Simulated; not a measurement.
# Tl3AsS3, a composed functional: a self-consistent calculation at fixed positions

Program: an electronic-structure code (development build), plane waves with its own PAW datasets. The cell matches entry 9011432 of the Crystallography Open Database, at 1.038 times its volume per atom.

## Input

Lengths are in Å, energies in eV and positions fractional. Keys for the starting density, mixing and convergence are left out.

```yaml
crystal:
  lattice:
    - [6.07183636, 0.0, 0.0]
    - [-1.66037644, 5.84040246, 0.0]
    - [-1.66037644, -2.1982018, 5.41093802]
  atoms:
    - { symbol: Tl, position: [0.9957, 0.9957, 0.6088] }
    - { symbol: Tl, position: [0.6088, 0.9957, 0.9957] }
    - { symbol: Tl, position: [0.9957, 0.6088, 0.9957] }
    - { symbol: As, position: [0.4458, 0.4458, 0.4458] }
    - { symbol: S, position: [0.431, 0.431, 0.067] }
    - { symbol: S, position: [0.067, 0.431, 0.431] }
    - { symbol: S, position: [0.431, 0.067, 0.431] }
kpoints:
  mp_grid: { grid: [4, 4, 4], shift: [0.5, 0.5, 0.5] }
magnetization:
  spin_polarized: false
scf:
  occupations: { method: cold, width: 0.052 }
  lower_state_search: "off"
hamiltonian:
  pseudopotentials: { kind: paw }
  xc: { exchange: { pbe: 0.51, slater: 0.49 }, correlation: pbe }
basis:
  ecutwfc: 420
```

## Result

- Free energy: -41187.0844 eV per cell, -5883.8692 eV per atom (its zero depends on the PAW datasets)
- Energy extrapolated to zero smearing: -41187.0844 eV per cell
- Valence electrons: 72
- k-points at the start of the run: 10
- Spin: not polarised

Electrons near each atom are the smooth valence density's integral over a sphere (radii in Å: Tl 1.40, As 1.40, S 1.32). The spheres may overlap, only waves up to 11 Å⁻¹ are summed, and the values aren't ionic charges.

| Atom | Electrons |
|---|---|
| Tl 1 | 11.14 |
| Tl 2 | 11.14 |
| Tl 3 | 11.14 |
| As 4 | 14.18 |
| S 5 | 5.23 |
| S 6 | 5.23 |
| S 7 | 5.23 |

Long-wave Fourier components of the smooth valence density, as its integral over the cell times exp(-iG·r), in electrons:

| h k l | d, Å | Re | Im |
|---|---|---|---|
| 1 0 0 | 5.411 | -3.72 | -3.03 |
| 0 0 1 | 5.411 | -3.72 | -3.03 |
| 0 1 0 | 5.411 | -3.72 | -3.03 |
| 1 -1 0 | 4.845 | 6.02 | 0.00 |
| 0 1 -1 | 4.845 | 6.02 | 0.00 |
| 1 0 -1 | 4.845 | 6.02 | 0.00 |
| 1 1 -1 | 3.610 | -22.0 | 1.65 |
| 1 -1 1 | 3.610 | -22.0 | 1.65 |
| 1 -1 -1 | 3.610 | -22.0 | -1.65 |
| 1 1 0 | 3.261 | -0.38 | 18.2 |
| 1 0 1 | 3.261 | -0.38 | 18.2 |
| 0 1 1 | 3.261 | -0.38 | 18.2 |
| 2 0 -1 | 2.894 | -8.53 | -10.3 |
| 2 -1 0 | 2.894 | -8.53 | -10.3 |

This state isn't known to be the ground state.
